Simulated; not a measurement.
# Li2Ru2S8, r2SCAN +U: a self-consistent calculation at fixed positions

Program: an electronic-structure code (development build), plane waves with its own PAW datasets. The cell is a known structure type with other elements put in, at an estimated volume. It was generated, and needn't be a real material.

## Input

Lengths are in Å, energies in eV and positions fractional. Keys for the starting density, mixing and convergence are left out.

```yaml
crystal:
  lattice:
    - [6.453272, 0.0, 0.0]
    - [0.0, 5.522173, 0.0]
    - [-2.702325, 0.0, 6.00063]
  atoms:
    - { symbol: Li, position: [0.5, 0.5, 0.0] }
    - { symbol: Li, position: [0.5, 0.0, 0.5] }
    - { symbol: Ru, position: [0.0, 0.0, 0.0] }
    - { symbol: Ru, position: [0.0, 0.5, 0.5] }
    - { symbol: S, position: [0.8532, 0.7924, 0.6668] }
    - { symbol: S, position: [0.1468, 0.2924, 0.8332] }
    - { symbol: S, position: [0.1468, 0.2076, 0.3332] }
    - { symbol: S, position: [0.8532, 0.7076, 0.1668] }
    - { symbol: S, position: [0.3249, 0.6844, 0.6239] }
    - { symbol: S, position: [0.6751, 0.1844, 0.8761] }
    - { symbol: S, position: [0.6751, 0.3156, 0.3761] }
    - { symbol: S, position: [0.3249, 0.8156, 0.1239] }
kpoints:
  mp_grid: { grid: [3, 3, 3], shift: [0.5, 0.5, 0.0] }
magnetization:
  spin_polarized: false
scf:
  occupations: { method: gaussian, width: 0.0637 }
  lower_state_search: "off"
hamiltonian:
  pseudopotentials: { kind: paw }
  xc: r2scan
  hubbard:
    projectors: all-electron-ortho-atomic
    sites: [{ species: Ru, l: d, u_eff: 2.57 }]
basis:
  ecutwfc: 500
```

## Result

- Free energy: -19434.2159 eV per cell, -1619.5180 eV per atom (its zero depends on the PAW datasets)
- Energy extrapolated to zero smearing: -19434.2021 eV per cell
- Valence electrons: 86
- k-points at the start of the run: 10
- Spin: not polarised

Electrons near each atom are the smooth valence density's integral over a sphere (radii in Å: Li 1.40, Ru 1.40, S 1.32). The spheres may overlap, only waves up to 11 Å⁻¹ are summed, and the values aren't ionic charges.

| Atom | Electrons |
|---|---|
| Li 1 | 3.19 |
| Li 2 | 3.19 |
| Ru 3 | 15.78 |
| Ru 4 | 15.78 |
| S 5 | 5.32 |
| S 6 | 5.32 |
| S 7 | 5.32 |
| S 8 | 5.32 |
| S 9 | 5.29 |
| S 10 | 5.29 |
| S 11 | 5.29 |
| S 12 | 5.29 |

Eigenvalues of the Hubbard occupation matrices (for one spin):

- Ru 3 4d: 0.58 0.59 0.74 0.80 0.81
- Ru 4 4d: 0.58 0.59 0.74 0.80 0.81

Long-wave Fourier components of the smooth valence density, as its integral over the cell times exp(-iG·r), in electrons:

| h k l | d, Å | Re | Im |
|---|---|---|---|
| 1 0 0 | 5.884 | 25.4 | 0.00 |
| 0 1 1 | 4.063 | 21.6 | 0.00 |
| 0 1 -1 | 4.063 | 21.6 | 0.00 |
| 1 1 0 | 4.027 | 0.72 | 0.00 |
| 1 -1 0 | 4.027 | -0.72 | 0.00 |
| 1 1 -1 | 3.887 | 30.6 | 0.00 |
| 1 -1 -1 | 3.887 | 30.6 | 0.00 |
| 1 0 -2 | 3.271 | 15.4 | 0.00 |
| 0 0 2 | 3.000 | 18.0 | 0.00 |
| 1 1 1 | 2.979 | 16.3 | 0.00 |
| 1 -1 1 | 2.979 | 16.3 | 0.00 |
| 2 0 0 | 2.942 | 13.9 | 0.00 |
| 1 1 -2 | 2.814 | 2.87 | 0.00 |
| 1 -1 -2 | 2.814 | -2.87 | 0.00 |

This state isn't known to be the ground state.
